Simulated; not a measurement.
# Rb2Na2S2, PBE: a self-consistent calculation at fixed positions

Program: an electronic-structure code (development build), plane waves with its own PAW datasets. The cell matches entry 9007814 of the Crystallography Open Database, at 0.992 times its volume per atom.

## Input

Lengths are in Å, energies in eV and positions fractional. Keys for the starting density, mixing and convergence are left out.

```yaml
crystal:
  lattice:
    - [4.683496, 0.0, 0.0]
    - [0.0, 4.683496, 0.0]
    - [0.0, 0.0, 7.538873]
  atoms:
    - { symbol: Rb, position: [0.0, 0.5, 0.6493] }
    - { symbol: Rb, position: [0.5, 0.0, 0.3507] }
    - { symbol: Na, position: [0.0, 0.0, 0.0] }
    - { symbol: Na, position: [0.5, 0.5, 0.0] }
    - { symbol: S, position: [0.0, 0.5, 0.2056] }
    - { symbol: S, position: [0.5, 0.0, 0.7944] }
kpoints:
  mp_grid: { grid: [4, 4, 3], shift: [0.0, 0.0, 0.0] }
magnetization:
  spin_polarized: false
scf:
  occupations: { method: fermi_dirac, width: 0.0164 }
  lower_state_search: "off"
hamiltonian:
  pseudopotentials: { kind: paw }
  xc: pbe
basis:
  ecutwfc: 420
```

## Result

- Free energy: -11318.0690 eV per cell, -1886.3448 eV per atom (its zero depends on the PAW datasets)
- Energy extrapolated to zero smearing: -11318.0690 eV per cell
- Valence electrons: 48
- k-points at the start of the run: 12
- Spin: not polarised

Electrons near each atom are the smooth valence density's integral over a sphere (radii in Å: Rb 1.40, Na 1.40, S 1.32). The spheres may overlap, only waves up to 11 Å⁻¹ are summed, and the values aren't ionic charges.

| Atom | Electrons |
|---|---|
| Rb 1 | 7.47 |
| Rb 2 | 7.47 |
| Na 3 | 8.35 |
| Na 4 | 8.35 |
| S 5 | 5.28 |
| S 6 | 5.28 |

Long-wave Fourier components of the smooth valence density, as the integral over the cell of the density times exp(-iG·r), in electrons:

| h k l | d, Å | Re | Im |
|---|---|---|---|
| 0 0 1 | 7.539 | 10.7 | 0.00 |
| 0 1 1 | 3.978 | 0.00 | -1.24 |
| 0 1 -1 | 3.978 | 0.00 | 1.24 |
| 1 0 1 | 3.978 | 0.00 | 1.24 |
| 1 0 -1 | 3.978 | 0.00 | -1.24 |
| 0 0 2 | 3.769 | 4.76 | 0.00 |
| 1 1 0 | 3.312 | -1.91 | 0.00 |
| 1 -1 0 | 3.312 | -1.91 | 0.00 |
| 1 1 1 | 3.032 | 16.9 | 0.00 |
| 1 1 -1 | 3.032 | 16.9 | 0.00 |
| 1 -1 1 | 3.032 | 16.9 | 0.00 |
| 1 -1 -1 | 3.032 | 16.9 | 0.00 |
| 0 1 2 | 2.937 | 0.00 | 10.5 |
| 0 1 -2 | 2.937 | 0.00 | -10.5 |

This state isn't known to be the ground state.
